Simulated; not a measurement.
# S8Cr4Tl, r2SCAN: a self-consistent calculation at fixed positions

Program: an electronic-structure code (development build), plane waves with its own PAW datasets. The cell is a crystal's, with a point defect. It was generated, and needn't be a real material.

## Input

Lengths are in Å, energies in eV and positions fractional. Keys for the starting density, mixing and convergence are left out.

```yaml
crystal:
  lattice:
    - [0.000389, 3.356276, -0.011547]
    - [8.733821, -1.677126, -0.003084]
    - [2.127871, 0.028033, -8.102145]
  atoms:
    - { symbol: S, position: [0.930207, 0.847746, 0.650522] }
    - { symbol: S, position: [0.006828, 0.134048, 0.351978] }
    - { symbol: Cr, position: [0.820143, 0.603961, 0.832378] }
    - { symbol: Cr, position: [0.20113, 0.410101, 0.171299] }
    - { symbol: S, position: [0.669204, 0.349701, 0.00627] }
    - { symbol: S, position: [0.316901, 0.678764, 0.981823] }
    - { symbol: Cr, position: [0.180874, 0.328225, 0.511637] }
    - { symbol: S, position: [0.545615, 0.179613, 0.672662] }
    - { symbol: S, position: [0.4034, 0.824047, 0.335214] }
    - { symbol: S, position: [0.208491, 0.500593, 0.670358] }
    - { symbol: S, position: [0.740884, 0.472832, 0.324331] }
    - { symbol: Cr, position: [0.528033, 0.000842, 0.494108] }
    - { symbol: Tl, position: [0.021451, 0.012967, 0.009093] }
kpoints:
  mp_grid: { grid: [6, 2, 3], shift: [0.0, 0.5, 0.5] }
magnetization:
  spin_polarized: false
scf:
  occupations: { method: cold, width: 0.0115 }
  lower_state_search: "off"
hamiltonian:
  pseudopotentials: { kind: paw }
  xc: r2scan
basis:
  ecutwfc: 500
```

## Result

- Free energy: -32239.4595 eV per cell, -2479.9584 eV per atom (its zero depends on the PAW datasets)
- Energy extrapolated to zero smearing: -32239.4595 eV per cell
- Valence electrons: 117
- k-points at the start of the run: 18
- Spin: not polarised

Electrons near each atom are the smooth valence density's integral over a sphere (radii in Å: S 1.32, Cr 1.40, Tl 1.40). The spheres may overlap, only waves up to 11 Å⁻¹ are summed, and the values aren't ionic charges.

| Atom | Electrons |
|---|---|
| S 1 | 5.42 |
| S 2 | 5.70 |
| Cr 3 | 13.73 |
| Cr 4 | 13.75 |
| S 5 | 5.46 |
| S 6 | 5.42 |
| Cr 7 | 13.72 |
| S 8 | 5.42 |
| S 9 | 5.11 |
| S 10 | 5.31 |
| S 11 | 5.53 |
| Cr 12 | 14.06 |
| Tl 13 | 11.14 |

Long-wave Fourier components of the smooth valence density, as its integral over the cell times exp(-iG·r), in electrons:

| h k l | d, Å | Re | Im |
|---|---|---|---|
| 0 1 0 | 8.445 | -7.64 | -11.7 |
| 0 0 1 | 8.100 | -7.68 | 0.14 |
| 0 1 1 | 6.772 | -23.9 | 9.98 |
| 0 1 -1 | 5.219 | -0.35 | 11.9 |
| 0 2 0 | 4.223 | 18.8 | 8.92 |
| 0 2 1 | 4.210 | 22.3 | -15.0 |
| 0 1 2 | 4.080 | 8.61 | -8.40 |
| 0 0 2 | 4.050 | 15.9 | -0.87 |
| 0 2 -1 | 3.405 | -13.1 | -6.32 |
| 0 2 2 | 3.386 | 23.0 | 6.24 |
| 0 1 -2 | 3.335 | 30.8 | -10.1 |
| 1 -1 0 | 3.293 | 4.03 | 8.41 |
| 1 0 0 | 3.291 | 7.37 | -8.40 |
| 1 0 1 | 3.111 | -0.32 | 7.08 |

This state isn't known to be the ground state.
